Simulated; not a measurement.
# Ir5Y, PBE: a self-consistent calculation at fixed positions

Program: an electronic-structure code (development build), plane waves with its own PAW datasets. The cell is a known structure type with other elements put in, then strained and with its atoms displaced. It was generated, and needn't be a real material.

## Input

Lengths are in Å, energies in eV and positions fractional. Keys for the starting density, mixing and convergence are left out.

```yaml
crystal:
  lattice:
    - [2.567429, 4.459079, -0.010327]
    - [-2.521766, 4.432716, -0.059147]
    - [0.039009, -0.03205, 4.057643]
  atoms:
    - { symbol: Ir, position: [0.501144, 0.508272, 0.505576] }
    - { symbol: Ir, position: [0.508595, 0.032602, 0.490737] }
    - { symbol: Ir, position: [0.986524, 0.511146, 0.507727] }
    - { symbol: "Y", position: [0.007521, 0.031426, 0.022977] }
    - { symbol: Ir, position: [0.323102, 0.365626, 0.020341] }
    - { symbol: Ir, position: [0.630247, 0.717629, 0.06081] }
kpoints:
  mp_grid: { grid: [4, 4, 5], shift: [0.0, 0.0, 0.5] }
magnetization:
  spin_polarized: false
scf:
  occupations: { method: fermi_dirac }
  lower_state_search: "off"
hamiltonian:
  pseudopotentials: { kind: paw }
  xc: pbe
basis:
  ecutwfc: 420
```

## Result

- Free energy: -63523.4423 eV per cell, -10587.2404 eV per atom (its zero depends on the PAW datasets)
- Energy extrapolated to zero smearing: -63523.3578 eV per cell
- Valence electrons: 96
- k-points at the start of the run: 42
- Spin: not polarised

Electrons near each atom are the smooth valence density's integral over a sphere (radii in Å: Ir 1.40, Y 1.40). The spheres may overlap, only waves up to 11 Å⁻¹ are summed, and the values aren't ionic charges.

| Atom | Electrons |
|---|---|
| Ir 1 | 16.74 |
| Ir 2 | 16.90 |
| Ir 3 | 16.61 |
| Y 4 | 9.04 |
| Ir 5 | 16.68 |
| Ir 6 | 16.82 |

Long-wave Fourier components of the smooth valence density, as its integral over the cell times exp(-iG·r), in electrons:

| h k l | d, Å | Re | Im |
|---|---|---|---|
| 1 1 0 | 4.445 | -17.9 | 2.00 |
| 1 0 0 | 4.436 | -20.4 | -0.66 |
| 0 1 0 | 4.396 | -17.3 | 0.48 |
| 0 0 1 | 4.057 | -6.39 | -7.00 |
| 1 1 -1 | 3.021 | 7.54 | -3.82 |
| 0 1 -1 | 3.018 | 4.42 | 2.00 |
| 1 0 1 | 3.007 | 5.97 | -0.76 |
| 1 0 -1 | 2.981 | 2.87 | -6.89 |
| 1 1 1 | 2.973 | 3.65 | 0.87 |
| 0 1 1 | 2.946 | 8.98 | 0.92 |
| 2 1 0 | 2.573 | 11.8 | -3.56 |
| 1 2 0 | 2.549 | 11.7 | -3.71 |
| 1 -1 0 | 2.544 | 10.9 | 4.93 |
| 2 2 0 | 2.223 | 15.2 | -3.83 |

This state isn't known to be the ground state.
